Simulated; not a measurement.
# Tl3Ti2, r2SCAN: a self-consistent calculation at fixed positions

Program: an electronic-structure code (development build), plane waves with its own PAW datasets. The cell is a known structure type with other elements put in, at an estimated volume. It was generated, and needn't be a real material.

## Input

Lengths are in Å, energies in eV and positions fractional. Keys for the starting density, mixing and convergence are left out.

```yaml
crystal:
  lattice:
    - [-2.083204, 3.45385, 4.315475]
    - [4.166409, 0.0, 0.0]
    - [2.083204, 3.45385, -4.315475]
  atoms:
    - { symbol: Tl, position: [0.0, 0.0, 0.0] }
    - { symbol: Tl, position: [0.7032, 0.5, 0.7032] }
    - { symbol: Tl, position: [0.2968, 0.5, 0.2968] }
    - { symbol: Ti, position: [0.7245, 0.2245, 0.2755] }
    - { symbol: Ti, position: [0.2755, 0.7755, 0.7245] }
kpoints:
  mp_grid: { grid: [4, 5, 4], shift: [0.0, 0.5, 0.0] }
magnetization:
  spin_polarized: false
scf:
  occupations: { method: gaussian, width: 0.0933 }
  lower_state_search: "off"
hamiltonian:
  pseudopotentials: { kind: paw }
  xc: r2scan
basis:
  ecutwfc: 500
```

## Result

- Free energy: -39381.8236 eV per cell, -7876.3647 eV per atom (its zero depends on the PAW datasets)
- Energy extrapolated to zero smearing: -39381.8123 eV per cell
- Valence electrons: 63
- k-points at the start of the run: 27
- Spin: not polarised

Electrons near each atom are the smooth valence density's integral over a sphere (radii in Å: Tl 1.40, Ti 1.40). The spheres may overlap, only waves up to 11 Å⁻¹ are summed, and the values aren't ionic charges.

| Atom | Electrons |
|---|---|
| Tl 1 | 11.41 |
| Tl 2 | 11.45 |
| Tl 3 | 11.45 |
| Ti 4 | 10.40 |
| Ti 5 | 10.40 |

Long-wave Fourier components of the smooth valence density, as its integral over the cell times exp(-iG·r), in electrons:

| h k l | d, Å | Re | Im |
|---|---|---|---|
| 0 0 1 | 5.393 | 1.21 | 0.00 |
| 1 0 0 | 5.393 | 1.21 | 0.00 |
| 1 0 -1 | 4.316 | 10.9 | 0.00 |
| 0 1 0 | 3.752 | -5.83 | 0.00 |
| 1 -1 -1 | 3.752 | -5.83 | 0.00 |
| 0 1 1 | 3.568 | -3.33 | 0.00 |
| 1 -1 0 | 3.568 | -3.33 | 0.00 |
| 1 0 1 | 3.454 | 10.7 | 0.00 |
| 0 1 -1 | 2.750 | 22.5 | 0.00 |
| 1 1 0 | 2.750 | 22.5 | 0.00 |
| 1 -1 -2 | 2.750 | 22.5 | 0.00 |
| 2 -1 -1 | 2.750 | 22.5 | 0.00 |
| 0 0 2 | 2.697 | -16.4 | 0.00 |
| 2 0 0 | 2.697 | -16.4 | 0.00 |

This state isn't known to be the ground state.
